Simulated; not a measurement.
# SnMn3N, a composed functional: a self-consistent calculation at fixed positions

Program: an electronic-structure code (development build), plane waves with its own PAW datasets. The cell is strained, with displaced atoms. It was generated, and needn't be a real material.

## Input

Lengths are in Å, energies in eV and positions fractional. Keys for the starting density, mixing and convergence are left out.

```yaml
crystal:
  lattice:
    - [4.047052, 0.015173, -0.032632]
    - [0.015173, 4.093237, 0.012957]
    - [-0.032632, 0.012957, 3.994692]
  atoms:
    - { symbol: Sn, position: [0.048599, 0.023056, 0.006543] }
    - { symbol: Mn, position: [0.978397, 0.528894, 0.583755] }
    - { symbol: Mn, position: [0.519191, 0.005597, 0.462933] }
    - { symbol: Mn, position: [0.480634, 0.454631, 0.011956] }
    - { symbol: "N", position: [0.443299, 0.533782, 0.557062] }
kpoints:
  mp_grid: { grid: [5, 5, 5], shift: [0.5, 0.5, 0.0] }
magnetization:
  spin_polarized: false
scf:
  occupations: { method: fermi_dirac, width: 0.0216 }
  lower_state_search: "off"
hamiltonian:
  pseudopotentials: { kind: paw }
  xc: { exchange: r2scan, correlation: pbe }
basis:
  ecutwfc: 500
```

## Result

- Free energy: -18130.8540 eV per cell, -3626.1708 eV per atom (its zero depends on the PAW datasets)
- Energy extrapolated to zero smearing: -18130.8487 eV per cell
- Valence electrons: 64
- k-points at the start of the run: 63
- Spin: not polarised

Electrons near each atom are the smooth valence density's integral over a sphere (radii in Å: Sn 1.40, Mn 1.40, N 1.02). The spheres may overlap, only waves up to 11 Å⁻¹ are summed, and the values aren't ionic charges.

| Atom | Electrons |
|---|---|
| Sn 1 | 12.46 |
| Mn 2 | 14.88 |
| Mn 3 | 14.70 |
| Mn 4 | 15.00 |
| N 5 | 5.05 |

Long-wave Fourier components of the smooth valence density, as its integral over the cell times exp(-iG·r), in electrons:

| h k l | d, Å | Re | Im |
|---|---|---|---|
| 0 1 0 | 4.093 | -5.29 | -2.30 |
| 1 0 0 | 4.047 | -6.07 | -2.80 |
| 0 0 1 | 3.994 | -3.74 | 3.35 |
| 1 1 0 | 2.889 | -0.64 | 3.17 |
| 0 1 1 | 2.868 | -1.82 | -14.1 |
| 1 -1 0 | 2.867 | 0.67 | -3.47 |
| 1 0 -1 | 2.866 | 1.54 | -11.7 |
| 0 1 -1 | 2.849 | 1.18 | 2.23 |
| 1 0 1 | 2.820 | 1.07 | 1.89 |
| 1 1 -1 | 2.349 | 26.9 | 0.94 |
| 1 -1 -1 | 2.347 | 27.4 | 0.06 |
| 1 1 1 | 2.333 | 27.0 | -3.57 |
| 1 -1 1 | 2.312 | 28.8 | -4.35 |
| 0 2 0 | 2.046 | 28.4 | -1.56 |

This state isn't known to be the ground state.
